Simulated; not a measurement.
# ThAg2, PBE: a self-consistent calculation at fixed positions

Program: an electronic-structure code (development build), plane waves with its own PAW datasets. The cell is a known structure type with other elements put in, then strained and with its atoms displaced. It was generated, and needn't be a real material.

## Input

Lengths are in Å, energies in eV and positions fractional. Keys for the starting density, mixing and convergence are left out.

```yaml
crystal:
  lattice:
    - [4.330086, -0.028038, 0.035003]
    - [-2.189325, 3.828753, -0.047141]
    - [0.034753, -0.033981, 4.343534]
  atoms:
    - { symbol: Th, position: [0.003041, 0.989369, 0.992217] }
    - { symbol: Ag, position: [0.318152, 0.662005, 0.490207] }
    - { symbol: Ag, position: [0.687582, 0.342388, 0.507195] }
kpoints:
  mp_grid: { grid: [5, 5, 4], shift: [0.0, 0.0, 0.5] }
magnetization:
  spin_polarized: false
scf:
  occupations: { method: fermi_dirac }
  lower_state_search: "off"
hamiltonian:
  pseudopotentials: { kind: paw }
  xc: pbe
basis:
  ecutwfc: 420
```

## Result

- Free energy: -28414.2374 eV per cell, -9471.4125 eV per atom (its zero depends on the PAW datasets)
- Energy extrapolated to zero smearing: -28414.1829 eV per cell
- Valence electrons: 50
- k-points at the start of the run: 50
- Spin: not polarised

Electrons near each atom are the smooth valence density's integral over a sphere (radii in Å: Th 1.40, Ag 1.40). The spheres may overlap, only waves up to 11 Å⁻¹ are summed, and the values aren't ionic charges.

| Atom | Electrons |
|---|---|
| Th 1 | 8.41 |
| Ag 2 | 18.38 |
| Ag 3 | 18.38 |

Long-wave Fourier components of the smooth valence density, as the integral over the cell of the density times exp(-iG·r), in electrons:

| h k l | d, Å | Re | Im |
|---|---|---|---|
| 0 0 1 | 4.343 | -24.3 | 0.08 |
| 0 1 0 | 3.814 | -10.1 | 0.60 |
| 1 -1 0 | 3.786 | -10.7 | -0.41 |
| 1 0 0 | 3.745 | -6.06 | 0.10 |
| 0 1 -1 | 2.888 | 15.5 | -0.20 |
| 1 -1 1 | 2.885 | 18.2 | -0.07 |
| 1 0 1 | 2.845 | 11.8 | 0.02 |
| 0 1 1 | 2.844 | 17.4 | 0.30 |
| 1 0 -1 | 2.827 | 14.0 | -0.51 |
| 1 -1 -1 | 2.824 | 15.6 | -0.59 |
| 1 -2 0 | 2.205 | 20.4 | -0.06 |
| 1 1 0 | 2.181 | 19.9 | -0.51 |
| 0 0 2 | 2.171 | 19.9 | 0.45 |
| 2 -1 0 | 2.165 | 19.6 | -0.56 |

This state isn't known to be the ground state.
